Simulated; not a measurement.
# CdSbNi, r2SCAN with spin-orbit coupling: a self-consistent calculation at fixed positions

Program: an electronic-structure code (development build), plane waves with its own PAW datasets. The cell is a known structure type with other elements put in, then strained and with its atoms displaced. It was generated, and needn't be a real material.

## Input

Lengths are in Å, energies in eV and positions fractional. Keys for the starting density, mixing and convergence are left out.

```yaml
crystal:
  lattice:
    - [0.034747, 3.110033, 3.125407]
    - [3.075373, 0.03205, 3.128104]
    - [3.08729, 3.124646, 0.020134]
  atoms:
    - { symbol: Cd, position: [0.49903, 0.465355, 0.536302] }
    - { symbol: Sb, position: [0.008726, 0.012491, 0.99392] }
    - { symbol: Ni, position: [0.268236, 0.223927, 0.26762], spin: 2, spin_axis: [0.70283, 0.71134, 0.00458] }
kpoints:
  mp_grid: { grid: [5, 5, 5], shift: [0.0, 0.5, 0.5] }
magnetization:
  noncollinear: true
  spin_orbit: true
scf:
  occupations: { method: fermi_dirac }
hamiltonian:
  pseudopotentials: { kind: paw_fr }
  xc: r2scan
basis:
  ecutwfc: 500
```

## Result

- Free energy: -20592.5628 eV per cell, -6864.1876 eV per atom (its zero depends on the PAW datasets)
- Energy extrapolated to zero smearing: -20592.5386 eV per cell
- Valence electrons: 53
- k-points at the start of the run: 125
- Spin: spinor wavefunctions, with every site's spin moment under 0.01 μB

Electrons near each atom are the smooth valence density's integral over a sphere (radii in Å: Cd 1.40, Sb 1.40, Ni 1.38). The spheres may overlap, only waves up to 11 Å⁻¹ are summed, and the values aren't ionic charges.

| Atom | Electrons |
|---|---|
| Cd 1 | 18.81 |
| Sb 2 | 13.15 |
| Ni 3 | 17.74 |

Long-wave Fourier components of the smooth valence density, as its integral over the cell times exp(-iG·r), in electrons:

| h k l | d, Å | Re | Im |
|---|---|---|---|
| 1 1 1 | 3.606 | -3.95 | 13.8 |
| 0 0 1 | 3.575 | -6.07 | -10.9 |
| 0 1 0 | 3.556 | -2.08 | -18.5 |
| 1 0 0 | 3.552 | -6.51 | -15.2 |
| 1 1 0 | 3.117 | 8.61 | 1.17 |
| 1 0 1 | 3.101 | 8.99 | -0.08 |
| 0 1 1 | 3.064 | 8.87 | -1.24 |
| 2 1 1 | 2.204 | 27.9 | -2.94 |
| 1 1 2 | 2.196 | 27.6 | -4.68 |
| 1 2 1 | 2.193 | 27.7 | 2.21 |
| 0 1 -1 | 2.192 | 26.6 | 6.74 |
| 1 0 -1 | 2.177 | 27.5 | 1.73 |
| 1 -1 0 | 2.163 | 27.0 | -5.05 |
| 2 2 1 | 1.885 | -3.19 | -13.0 |

This state isn't known to be the ground state.
